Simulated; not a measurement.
# Si8Au4, r2SCAN: a self-consistent calculation at fixed positions

Program: an electronic-structure code (development build), plane waves with its own PAW datasets. The cell is a crystal's, with a point defect. It was generated, and needn't be a real material.

## Input

Lengths are in Å, energies in eV and positions fractional. Keys for the starting density, mixing and convergence are left out.

```yaml
crystal:
  lattice:
    - [3.730542, -0.022579, -4.161112]
    - [-3.757884, 6.326451, 0.010496]
    - [3.831978, 0.049571, 4.251597]
  atoms:
    - { symbol: Si, position: [0.420964, 0.356938, 0.923716] }
    - { symbol: Si, position: [0.41847, 0.807459, 0.893392] }
    - { symbol: Au, position: [0.908391, 0.332736, 0.409166] }
    - { symbol: Si, position: [0.926926, 0.837908, 0.417151] }
    - { symbol: Si, position: [0.073761, 0.174719, 0.547829] }
    - { symbol: Si, position: [0.077558, 0.648809, 0.572832] }
    - { symbol: Si, position: [0.596535, 0.164128, 0.099511] }
    - { symbol: Si, position: [0.584157, 0.687778, 0.097746] }
    - { symbol: Si, position: [0.004852, 0.017085, 0.002672] }
    - { symbol: Au, position: [0.994479, 0.519448, 0.998869] }
    - { symbol: Au, position: [0.472339, 0.006812, 0.537318] }
    - { symbol: Au, position: [0.515729, 0.505667, 0.526117] }
kpoints:
  mp_grid: { grid: [4, 3, 4], shift: [0.0, 0.5, 0.0] }
magnetization:
  spin_polarized: false
scf:
  occupations: { method: fermi_dirac, width: 0.0397 }
  lower_state_search: "off"
hamiltonian:
  pseudopotentials: { kind: paw }
  xc: r2scan
basis:
  ecutwfc: 500
```

## Result

- Free energy: -57754.4065 eV per cell, -4812.8672 eV per atom (its zero depends on the PAW datasets)
- Energy extrapolated to zero smearing: -57754.3930 eV per cell
- Valence electrons: 108
- k-points at the start of the run: 26
- Spin: not polarised

Electrons near each atom are the smooth valence density's integral over a sphere (radii in Å: Si 1.40, Au 1.40). The spheres may overlap, only waves up to 11 Å⁻¹ are summed, and the values aren't ionic charges.

| Atom | Electrons |
|---|---|
| Si 1 | 3.65 |
| Si 2 | 4.00 |
| Au 3 | 18.94 |
| Si 4 | 3.86 |
| Si 5 | 4.42 |
| Si 6 | 4.54 |
| Si 7 | 4.23 |
| Si 8 | 4.08 |
| Si 9 | 2.89 |
| Au 10 | 17.80 |
| Au 11 | 17.81 |
| Au 12 | 17.84 |

Long-wave Fourier components of the smooth valence density, as its integral over the cell times exp(-iG·r), in electrons:

| h k l | d, Å | Re | Im |
|---|---|---|---|
| 0 1 0 | 6.339 | -21.4 | -10.0 |
| 0 0 1 | 5.225 | -24.7 | -1.77 |
| 0 1 -1 | 5.159 | -0.79 | 8.25 |
| 1 -1 0 | 5.101 | -24.9 | 0.73 |
| 1 0 0 | 5.078 | -1.74 | 6.94 |
| 1 0 -1 | 4.205 | 15.7 | 7.69 |
| 1 -1 1 | 3.780 | 0.47 | 2.12 |
| 1 -1 -1 | 3.532 | -6.66 | -6.96 |
| 1 1 -1 | 3.477 | -6.54 | 15.5 |
| 0 1 1 | 3.421 | -12.5 | 13.7 |
| 1 -2 0 | 3.374 | -10.7 | -10.6 |
| 0 2 -1 | 3.366 | -12.1 | -18.1 |
| 1 1 0 | 3.354 | -10.4 | -13.9 |
| 1 0 1 | 3.257 | 28.5 | -13.9 |

This state isn't known to be the ground state.
